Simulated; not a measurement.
# Ti2Si2Ce2, r2SCAN: a self-consistent calculation at fixed positions

Program: an electronic-structure code (development build), plane waves with its own PAW datasets. The cell is a known structure type with other elements put in, at an estimated volume. It was generated, and needn't be a real material.

## Input

Lengths are in Å, energies in eV and positions fractional. Keys for the starting density, mixing and convergence are left out.

```yaml
crystal:
  lattice:
    - [4.21457913, 0.0, 0.0]
    - [-2.10728907, 3.64993597, 0.0]
    - [0.0, 0.0, 7.72320384]
  atoms:
    - { symbol: Ti, position: [0.3333, 0.6667, 0.25], spin: 1.0 }
    - { symbol: Ti, position: [0.6666, 0.3333, 0.75], spin: 1.0 }
    - { symbol: Si, position: [0.3333, 0.6667, 0.75] }
    - { symbol: Si, position: [0.6666, 0.3333, 0.25] }
    - { symbol: Ce, position: [0.0, 0.0, 0.0], spin: 1.0 }
    - { symbol: Ce, position: [0.0, 0.0, 0.5], spin: 1.0 }
kpoints:
  mp_grid: { grid: [5, 5, 3], shift: [0.0, 0.0, 0.0] }
magnetization:
  spin_polarized: true
scf:
  occupations: { method: fermi_dirac, width: 0.0101 }
hamiltonian:
  pseudopotentials: { kind: paw }
  xc: r2scan
basis:
  ecutwfc: 500
```

## Result

- Free energy: -19467.5387 eV per cell, -3244.5898 eV per atom (its zero depends on the PAW datasets)
- Energy extrapolated to zero smearing: -19467.5374 eV per cell
- Valence electrons: 56
- k-points at the start of the run: 18
- Spin: collinear
- Total spin moment of the cell: about 5.2 μB

Electrons near each atom are the smooth valence density's integral over a sphere (radii in Å: Ti 1.40, Si 1.40, Ce 1.40). The spheres may overlap, only waves up to 11 Å⁻¹ are summed, and the values aren't ionic charges. The spin moments are the program's own, from other spheres that don't overlap.

| Atom | Electrons | Spin moment, μB |
|---|---|---|
| Ti 1 | 11.17 | 0.96 |
| Ti 2 | 11.17 | 0.96 |
| Si 3 | 3.72 | -0.06 |
| Si 4 | 3.72 | -0.06 |
| Ce 5 | 9.46 | 0.89 |
| Ce 6 | 9.46 | 0.89 |

Long-wave Fourier components of the smooth valence density, as its integral over the cell times exp(-iG·r), in electrons:

| h k l | d, Å | Re | Im |
|---|---|---|---|
| 0 0 2 | 3.862 | -8.38 | 0.00 |
| 0 1 0 | 3.650 | 2.00 | 0.00 |
| 1 -1 0 | 3.650 | 2.03 | 0.00 |
| 1 0 0 | 3.650 | 2.03 | 0.00 |
| 0 1 1 | 3.300 | 11.0 | 0.00 |
| 0 1 -1 | 3.300 | -11.0 | 0.00 |
| 1 0 1 | 3.300 | -11.0 | 0.00 |
| 1 0 -1 | 3.300 | 11.0 | 0.00 |
| 1 -1 1 | 3.300 | 11.0 | 0.00 |
| 1 -1 -1 | 3.300 | -11.0 | 0.00 |
| 0 1 2 | 2.653 | 14.4 | 0.00 |
| 0 1 -2 | 2.653 | 14.4 | 0.00 |
| 1 -1 2 | 2.653 | 14.4 | 0.00 |
| 1 -1 -2 | 2.653 | 14.4 | 0.00 |

This state isn't known to be the ground state. An open f shell has many self-consistent states, and a run often ends in a higher one.
